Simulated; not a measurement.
# KScS2, r2SCANh: a self-consistent calculation at fixed positions

Program: an electronic-structure code (development build), plane waves with its own PAW datasets. The cell is a known structure type with other elements put in, then strained and with its atoms displaced. It was generated, and needn't be a real material.

## Input

Lengths are in Å, energies in eV and positions fractional. Keys for the starting density, mixing and convergence are left out.

```yaml
crystal:
  lattice:
    - [1.738513, 3.313233, -0.011145]
    - [-1.837605, 3.370444, 0.096654]
    - [-0.179535, -2.130541, 7.063236]
  atoms:
    - { symbol: K, position: [0.016582, 0.996143, 0.999969] }
    - { symbol: Sc, position: [0.468796, 0.515842, 0.494586] }
    - { symbol: S, position: [0.16416, 0.264895, 0.701889] }
    - { symbol: S, position: [0.745085, 0.785115, 0.323191] }
kpoints:
  mp_grid: { grid: [4, 3, 2], shift: [0, 0, 0] }
magnetization:
  spin_polarized: false
scf:
  occupations: { method: fermi_dirac }
hamiltonian:
  pseudopotentials: { kind: paw }
  xc: r2scanh
basis:
  ecutwfc: 500
```

## Result

The hybrid ran on the mesh above. Its free energy and density were then corrected to a 6×6×3 mesh, by adding the change that an r2SCAN run showed between the two meshes.

- Free energy: -5501.8819 eV per cell, -1375.4705 eV per atom (its zero depends on the PAW datasets)
- Valence electrons: 32
- k-points at the start of the run: 14
- Spin: not polarised

Electrons near each atom are the smooth valence density's integral over a sphere (radii in Å: K 1.40, Sc 1.40, S 1.32). The spheres may overlap, only waves up to 11 Å⁻¹ are summed, and the values aren't ionic charges.

| Atom | Electrons |
|---|---|
| K 1 | 7.90 |
| Sc 2 | 9.70 |
| S 3 | 5.49 |
| S 4 | 5.57 |

Long-wave Fourier components of the smooth valence density, as its integral over the cell times exp(-iG·r), in electrons:

| h k l | d, Å | Re | Im |
|---|---|---|---|
| 0 0 1 | 7.080 | -5.73 | 0.03 |
| 0 0 2 | 3.540 | 7.82 | 1.27 |
| 1 1 -1 | 3.287 | -0.88 | -0.78 |
| 1 1 0 | 3.209 | 6.18 | -0.54 |
| 0 1 0 | 3.183 | -0.80 | 0.73 |
| 1 0 0 | 3.060 | 0.31 | -1.35 |
| 1 0 -1 | 3.018 | 6.18 | -1.47 |
| 0 1 -1 | 3.000 | 6.13 | -0.30 |
| 0 1 1 | 2.815 | 15.0 | -1.32 |
| 1 1 -2 | 2.796 | 14.8 | 1.03 |
| 1 1 1 | 2.658 | 1.64 | -0.94 |
| 1 0 1 | 2.638 | 13.1 | 1.46 |
| 1 0 -2 | 2.559 | 0.57 | -0.32 |
| 0 1 -2 | 2.474 | 1.24 | 0.97 |

This state isn't known to be the ground state.
